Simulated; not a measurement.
# B4Y2C4, PBE: a self-consistent calculation at fixed positions

Program: an electronic-structure code (development build), plane waves with its own PAW datasets. The cell is a known structure type with other elements put in, at an estimated volume. It was generated, and needn't be a real material.

## Input

Lengths are in Å, energies in eV and positions fractional. Keys for the starting density, mixing and convergence are left out.

```yaml
crystal:
  lattice:
    - [5.484981, 0.0, 0.0]
    - [0.0, 5.484981, 0.0]
    - [0.0, 0.0, 3.606496]
  atoms:
    - { symbol: B, position: [0.3624, 0.8624, 0.5] }
    - { symbol: B, position: [0.1376, 0.3624, 0.5] }
    - { symbol: B, position: [0.6376, 0.1376, 0.5] }
    - { symbol: B, position: [0.8624, 0.6376, 0.5] }
    - { symbol: "Y", position: [0.0, 0.0, 0.0] }
    - { symbol: "Y", position: [0.5, 0.5, 0.0] }
    - { symbol: C, position: [0.1619, 0.6619, 0.5] }
    - { symbol: C, position: [0.3381, 0.1619, 0.5] }
    - { symbol: C, position: [0.8381, 0.3381, 0.5] }
    - { symbol: C, position: [0.6619, 0.8381, 0.5] }
kpoints:
  mp_grid: { grid: [4, 4, 5], shift: [0.0, 0.0, 0.0] }
magnetization:
  spin_polarized: false
scf:
  occupations: { method: fermi_dirac, width: 0.1251 }
  lower_state_search: "off"
hamiltonian:
  pseudopotentials: { kind: paw }
  xc: pbe
basis:
  ecutwfc: 420
```

## Result

- Free energy: -9329.0897 eV per cell, -932.9090 eV per atom (its zero depends on the PAW datasets)
- Energy extrapolated to zero smearing: -9329.0581 eV per cell
- Valence electrons: 50
- k-points at the start of the run: 18
- Spin: not polarised

Electrons near each atom are the smooth valence density's integral over a sphere (radii in Å: B 1.15, Y 1.40, C 1.06). The spheres may overlap, only waves up to 11 Å⁻¹ are summed, and the values aren't ionic charges.

| Atom | Electrons |
|---|---|
| B 1 | 3.60 |
| B 2 | 3.60 |
| B 3 | 3.60 |
| B 4 | 3.60 |
| Y 5 | 8.91 |
| Y 6 | 8.91 |
| C 7 | 4.19 |
| C 8 | 4.19 |
| C 9 | 4.19 |
| C 10 | 4.19 |

Long-wave Fourier components of the smooth valence density, as its integral over the cell times exp(-iG·r), in electrons:

| h k l | d, Å | Re | Im |
|---|---|---|---|
| 1 1 0 | 3.878 | 7.04 | 0.00 |
| 1 -1 0 | 3.878 | 7.04 | 0.00 |
| 0 0 1 | 3.607 | -5.45 | 0.00 |
| 0 2 0 | 2.743 | 4.51 | 0.00 |
| 2 0 0 | 2.743 | 4.51 | 0.00 |
| 1 1 1 | 2.641 | 13.0 | 0.00 |
| 1 1 -1 | 2.641 | 13.0 | 0.00 |
| 1 -1 1 | 2.641 | 13.0 | 0.00 |
| 1 -1 -1 | 2.641 | 13.0 | 0.00 |
| 1 2 0 | 2.453 | -2.89 | 0.00 |
| 1 -2 0 | 2.453 | 2.89 | 0.00 |
| 2 1 0 | 2.453 | 2.89 | 0.00 |
| 2 -1 0 | 2.453 | -2.89 | 0.00 |
| 0 2 1 | 2.183 | 9.98 | 0.00 |

This state isn't known to be the ground state.
